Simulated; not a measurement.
# SrPt3Al2, a composed functional: a self-consistent calculation at fixed positions

Program: an electronic-structure code (development build), plane waves with its own PAW datasets. The cell is a known structure type with other elements put in, at an estimated volume, with no exact symmetry. It was generated, and needn't be a real material.

## Input

Lengths are in Å, energies in eV and positions fractional. Keys for the starting density, mixing and convergence are left out.

```yaml
crystal:
  lattice:
    - [5.81958776, 0.00569226, 0.03905163]
    - [-2.90486373, 4.93683256, -0.06442944]
    - [0.02685194, -0.0356527, 3.94195976]
  atoms:
    - { symbol: Sr, position: [0.020403, 0.968205, 0.05455] }
    - { symbol: Pt, position: [0.489876, 0.019462, 0.468264] }
    - { symbol: Pt, position: [0.537765, 0.522158, 0.517759] }
    - { symbol: Pt, position: [0.005227, 0.449774, 0.567258] }
    - { symbol: Al, position: [0.709497, 0.384377, 0.062781] }
    - { symbol: Al, position: [0.280785, 0.655919, 0.025206] }
kpoints:
  mp_grid: { grid: [4, 4, 5], shift: [0.0, 0.0, 0.0] }
magnetization:
  spin_polarized: false
scf:
  occupations: { method: methfessel_paxton, width: 0.2167 }
  lower_state_search: "off"
hamiltonian:
  pseudopotentials: { kind: paw }
  xc: { exchange: r2scan, correlation: pbe }
basis:
  ecutwfc: 500
```

## Result

- Free energy: -42244.5038 eV per cell, -7040.7506 eV per atom (its zero depends on the PAW datasets)
- Energy extrapolated to zero smearing: -42244.5052 eV per cell
- Valence electrons: 70
- k-points at the start of the run: 42
- Spin: not polarised

Electrons near each atom are the smooth valence density's integral over a sphere (radii in Å: Sr 1.40, Pt 1.40, Al 1.40). The spheres may overlap, only waves up to 11 Å⁻¹ are summed, and the values aren't ionic charges.

| Atom | Electrons |
|---|---|
| Sr 1 | 8.10 |
| Pt 2 | 17.09 |
| Pt 3 | 17.06 |
| Pt 4 | 17.22 |
| Al 5 | 2.65 |
| Al 6 | 2.52 |

Long-wave Fourier components of the smooth valence density, as its integral over the cell times exp(-iG·r), in electrons:

| h k l | d, Å | Re | Im |
|---|---|---|---|
| 1 0 0 | 5.019 | -8.13 | 1.13 |
| 1 -1 0 | 5.009 | -9.00 | -1.77 |
| 0 1 0 | 4.939 | -9.23 | -2.66 |
| 0 0 1 | 3.941 | -30.6 | 1.57 |
| 1 -1 1 | 3.129 | 10.4 | -4.14 |
| 0 1 -1 | 3.108 | 12.3 | 13.3 |
| 1 0 1 | 3.103 | 15.5 | 2.05 |
| 1 0 -1 | 3.096 | 16.1 | -6.43 |
| 1 -1 -1 | 3.067 | 15.4 | 0.40 |
| 0 1 1 | 3.054 | 14.6 | -5.25 |
| 2 -1 0 | 2.910 | -4.96 | 8.37 |
| 1 1 0 | 2.868 | -5.86 | -5.90 |
| 1 -2 0 | 2.863 | -7.74 | -11.9 |
| 2 0 0 | 2.509 | 29.0 | -4.55 |

This state isn't known to be the ground state.
